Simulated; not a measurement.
# Cs2Cl2, PBE: a self-consistent calculation at fixed positions

Program: an electronic-structure code (development build), plane waves with its own PAW datasets. The cell is strained, with displaced atoms. It was generated, and needn't be a real material.

## Input

Lengths are in Å, energies in eV and positions fractional. Keys for the starting density, mixing and convergence are left out.

```yaml
crystal:
  lattice:
    - [8.69016, -0.054142, -0.06867]
    - [-0.027071, 4.231373, 0.003013]
    - [-0.034335, 0.003013, 4.105254]
  atoms:
    - { symbol: Cs, position: [0.004067, 0.001408, 0.04817] }
    - { symbol: Cs, position: [0.508419, 0.993222, 0.008457] }
    - { symbol: Cl, position: [0.245679, 0.489686, 0.481243] }
    - { symbol: Cl, position: [0.747005, 0.476618, 0.497705] }
kpoints:
  mp_grid: { grid: [2, 4, 5], shift: [0.5, 0.0, 0.0] }
magnetization:
  spin_polarized: false
scf:
  occupations: { method: fermi_dirac }
  lower_state_search: "off"
hamiltonian:
  pseudopotentials: { kind: paw }
  xc: pbe
basis:
  ecutwfc: 420
```

## Result

- Free energy: -13508.2190 eV per cell, -3377.0548 eV per atom (its zero depends on the PAW datasets)
- Energy extrapolated to zero smearing: -13508.2190 eV per cell
- Valence electrons: 32
- k-points at the start of the run: 20
- Spin: not polarised

Electrons near each atom are the smooth valence density's integral over a sphere (radii in Å: Cs 1.40, Cl 1.28). The spheres may overlap, only waves up to 11 Å⁻¹ are summed, and the values aren't ionic charges.

| Atom | Electrons |
|---|---|
| Cs 1 | 6.69 |
| Cs 2 | 6.68 |
| Cl 3 | 6.20 |
| Cl 4 | 6.20 |

Long-wave Fourier components of the smooth valence density, as its integral over the cell times exp(-iG·r), in electrons:

| h k l | d, Å | Re | Im |
|---|---|---|---|
| 1 0 0 | 8.689 | 0.07 | 0.20 |
| 2 0 0 | 4.344 | -0.32 | -1.28 |
| 0 1 0 | 4.231 | -0.29 | -0.92 |
| 0 0 1 | 4.105 | -0.61 | -2.36 |
| 1 -1 0 | 3.823 | -0.41 | 0.39 |
| 1 1 0 | 3.785 | 0.34 | -0.06 |
| 1 0 -1 | 3.735 | 0.28 | 1.16 |
| 1 0 1 | 3.688 | -0.71 | -0.96 |
| 2 -1 0 | 3.050 | 13.4 | -1.02 |
| 2 1 0 | 3.012 | 13.1 | 0.72 |
| 2 0 -1 | 3.008 | 13.1 | 0.45 |
| 2 0 1 | 2.960 | 12.5 | -0.68 |
| 0 1 1 | 2.948 | 12.5 | 0.28 |
| 0 1 -1 | 2.944 | 12.5 | 1.38 |

This state isn't known to be the ground state.
